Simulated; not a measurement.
# PBO4, PBE: a self-consistent calculation at fixed positions

Program: an electronic-structure code (development build), plane waves with its own PAW datasets. The cell is disordered. It was generated, and needn't be a real material.

## Input

Lengths are in Å, energies in eV and positions fractional. Keys for the starting density, mixing and convergence are left out.

```yaml
crystal:
  lattice:
    - [4.57785, -1.033907, 0.04789]
    - [0.016177, 4.454776, 0.276204]
    - [0.408181, 0.396779, 3.452779]
  atoms:
    - { symbol: P, position: [0.449932, 0.265848, 0.886414] }
    - { symbol: B, position: [0.860977, 0.460786, 0.28798] }
    - { symbol: O, position: [0.924792, 0.136463, 0.867173] }
    - { symbol: O, position: [0.701485, 0.932112, 0.439248] }
    - { symbol: O, position: [0.068387, 0.75783, 0.693745] }
    - { symbol: O, position: [0.345246, 0.703767, 0.160265] }
kpoints:
  mp_grid: { grid: [4, 4, 5], shift: [0.5, 0.0, 0.0] }
magnetization:
  spin_polarized: false
scf:
  occupations: { method: fermi_dirac }
  lower_state_search: "off"
hamiltonian:
  pseudopotentials: { kind: paw }
  xc: pbe
basis:
  ecutwfc: 420
```

## Result

- Free energy: -3161.6716 eV per cell, -526.9453 eV per atom (its zero depends on the PAW datasets)
- Energy extrapolated to zero smearing: -3161.5767 eV per cell
- Valence electrons: 32
- k-points at the start of the run: 40
- Spin: not polarised

Electrons near each atom are the smooth valence density's integral over a sphere (radii in Å: P 1.39, B 1.15, O 0.95). The spheres may overlap, only waves up to 11 Å⁻¹ are summed, and the values aren't ionic charges.

| Atom | Electrons |
|---|---|
| P 1 | 3.64 |
| B 2 | 1.89 |
| O 3 | 5.26 |
| O 4 | 5.21 |
| O 5 | 5.21 |
| O 6 | 5.24 |

Long-wave Fourier components of the smooth valence density, as its integral over the cell times exp(-iG·r), in electrons:

| h k l | d, Å | Re | Im |
|---|---|---|---|
| 1 0 0 | 4.537 | 3.24 | 1.43 |
| 0 1 0 | 4.269 | 4.75 | 5.12 |
| 1 -1 0 | 3.560 | -3.35 | 5.75 |
| 0 0 1 | 3.411 | 0.84 | 2.15 |
| 0 1 1 | 2.973 | 0.90 | -1.40 |
| 1 0 1 | 2.934 | -0.22 | 3.18 |
| 1 1 0 | 2.795 | 6.26 | 4.22 |
| 1 0 -1 | 2.557 | 0.57 | -10.6 |
| 1 -1 -1 | 2.536 | -4.69 | -0.70 |
| 1 1 1 | 2.440 | 2.73 | -2.32 |
| 0 1 -1 | 2.436 | -4.51 | -5.30 |
| 1 -1 1 | 2.396 | 4.09 | 3.05 |
| 2 0 0 | 2.268 | 0.52 | 2.19 |
| 2 -1 0 | 2.235 | -3.45 | 0.55 |

This state isn't known to be the ground state.
